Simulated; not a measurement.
# CoHfF6, RPBE: a self-consistent calculation at fixed positions

Program: an electronic-structure code (development build), plane waves with its own PAW datasets. The cell is a known structure type with other elements put in, then strained and with its atoms displaced. It was generated, and needn't be a real material.

## Input

Lengths are in Å, energies in eV and positions fractional. Keys for the starting density, mixing and convergence are left out.

```yaml
crystal:
  lattice:
    - [5.526504, 0.038813, -0.034983]
    - [-2.729639, 4.701478, 0.072337]
    - [-2.781877, 1.60822, 4.7311]
  atoms:
    - { symbol: Co, position: [0.046628, 0.966204, 0.059947] }
    - { symbol: Hf, position: [0.541172, 0.537881, 0.489358] }
    - { symbol: F, position: [0.117984, 0.229784, 0.255804] }
    - { symbol: F, position: [0.729828, 0.60563, 0.277849] }
    - { symbol: F, position: [0.364812, 0.853892, 0.213644] }
    - { symbol: F, position: [0.822772, 0.714556, 0.74634] }
    - { symbol: F, position: [0.236466, 0.305135, 0.786997] }
    - { symbol: F, position: [0.668185, 0.134585, 0.741823] }
kpoints:
  mp_grid: { grid: [4, 4, 4], shift: [0.5, 0.0, 0.5] }
magnetization:
  spin_polarized: false
scf:
  occupations: { method: methfessel_paxton, width: 0.1038 }
  lower_state_search: "off"
hamiltonian:
  pseudopotentials: { kind: paw }
  xc: rpbe
basis:
  ecutwfc: 420
```

## Result

- Free energy: -25730.9612 eV per cell, -3216.3701 eV per atom (its zero depends on the PAW datasets)
- Energy extrapolated to zero smearing: -25730.9566 eV per cell
- Valence electrons: 85
- k-points at the start of the run: 32
- Spin: not polarised

Electrons near each atom are the smooth valence density's integral over a sphere (radii in Å: Co 1.39, Hf 1.40, F 0.96). The spheres may overlap, only waves up to 11 Å⁻¹ are summed, and the values aren't ionic charges.

| Atom | Electrons |
|---|---|
| Co 1 | 16.67 |
| Hf 2 | 24.97 |
| F 3 | 6.69 |
| F 4 | 6.89 |
| F 5 | 6.82 |
| F 6 | 6.85 |
| F 7 | 6.69 |
| F 8 | 6.69 |

Long-wave Fourier components of the smooth valence density, as the integral over the cell of the density times exp(-iG·r), in electrons:

| h k l | d, Å | Re | Im |
|---|---|---|---|
| 0 0 1 | 4.694 | -6.50 | -6.54 |
| 1 0 0 | 4.543 | -6.54 | 3.26 |
| 1 -1 -1 | 4.523 | -7.62 | 0.21 |
| 0 1 0 | 4.444 | -5.83 | 5.78 |
| 1 0 -1 | 3.964 | 39.5 | -9.33 |
| 0 1 1 | 3.963 | 40.8 | -5.20 |
| 1 -1 0 | 3.891 | 39.0 | -6.94 |
| 1 -1 -2 | 2.857 | 22.1 | -6.10 |
| 1 0 1 | 2.839 | 18.6 | -13.7 |
| 0 1 -1 | 2.791 | 20.9 | 0.33 |
| 2 -1 -1 | 2.763 | 12.2 | -8.09 |
| 1 1 0 | 2.751 | 13.2 | -15.3 |
| 1 -2 -1 | 2.717 | 15.3 | 1.41 |
| 0 1 2 | 2.444 | -2.77 | -6.32 |

This state isn't known to be the ground state. Spin polarisation was switched off, and a magnetic state may lie much lower.
